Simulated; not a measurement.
# PLi2, Hartree-Fock: a self-consistent calculation at fixed positions

Program: an electronic-structure code (development build), plane waves with its own PAW datasets. The cell is a known structure type with other elements put in, at an estimated volume. It was generated, and needn't be a real material.

## Input

Lengths are in Å, energies in eV and positions fractional. Keys for the starting density, mixing and convergence are left out.

```yaml
crystal:
  lattice:
    - [0.0, 2.5431, 2.5431]
    - [2.5431, 0.0, 2.5431]
    - [2.5431, 2.5431, 0.0]
  atoms:
    - { symbol: P, position: [0.0, 0.0, 0.0] }
    - { symbol: Li, position: [0.25, 0.25, 0.25] }
    - { symbol: Li, position: [0.75, 0.75, 0.75] }
kpoints:
  mp_grid: { grid: [4, 4, 4], shift: [0, 0, 0] }
magnetization:
  spin_polarized: false
scf:
  occupations: { method: fermi_dirac }
hamiltonian:
  pseudopotentials: { kind: paw }
  xc: hf
basis:
  ecutwfc: 420
```

## Result

The hybrid ran on the mesh above. Its free energy and density were then corrected to a 6×6×6 mesh, by adding the change that a PBE run showed between the two meshes.

- Free energy: -1146.9057 eV per cell, -382.3019 eV per atom (its zero depends on the PAW datasets)
- Valence electrons: 11
- k-points at the start of the run: 8
- Spin: not polarised

Electrons near each atom are the smooth valence density's integral over a sphere (radii in Å: P 1.39, Li 1.40). The spheres may overlap, only waves up to 11 Å⁻¹ are summed, and the values aren't ionic charges.

| Atom | Electrons |
|---|---|
| P 1 | 4.70 |
| Li 2 | 3.87 |
| Li 3 | 3.87 |

Long-wave Fourier components of the smooth valence density, as its integral over the cell times exp(-iG·r), in electrons:

| h k l | d, Å | Re | Im |
|---|---|---|---|
| 0 0 1 | 2.937 | 1.72 | 0.00 |
| 0 1 0 | 2.937 | 1.72 | 0.00 |
| 1 0 0 | 2.937 | 1.72 | 0.00 |
| 1 1 1 | 2.937 | 1.72 | 0.00 |
| 0 1 1 | 2.543 | -2.32 | 0.00 |
| 1 0 1 | 2.543 | -2.32 | 0.00 |
| 1 1 0 | 2.543 | -2.32 | 0.00 |
| 1 2 1 | 1.798 | 2.82 | 0.00 |
| 2 1 1 | 1.798 | 2.82 | 0.00 |
| 0 1 -1 | 1.798 | 2.82 | 0.00 |
| 1 0 -1 | 1.798 | 2.82 | 0.00 |
| 1 1 2 | 1.798 | 2.82 | 0.00 |
| 1 -1 0 | 1.798 | 2.82 | 0.00 |
| 0 1 2 | 1.534 | -0.21 | 0.00 |

A later search on this cell and these settings reached a lower state, so the state above isn't the ground state.
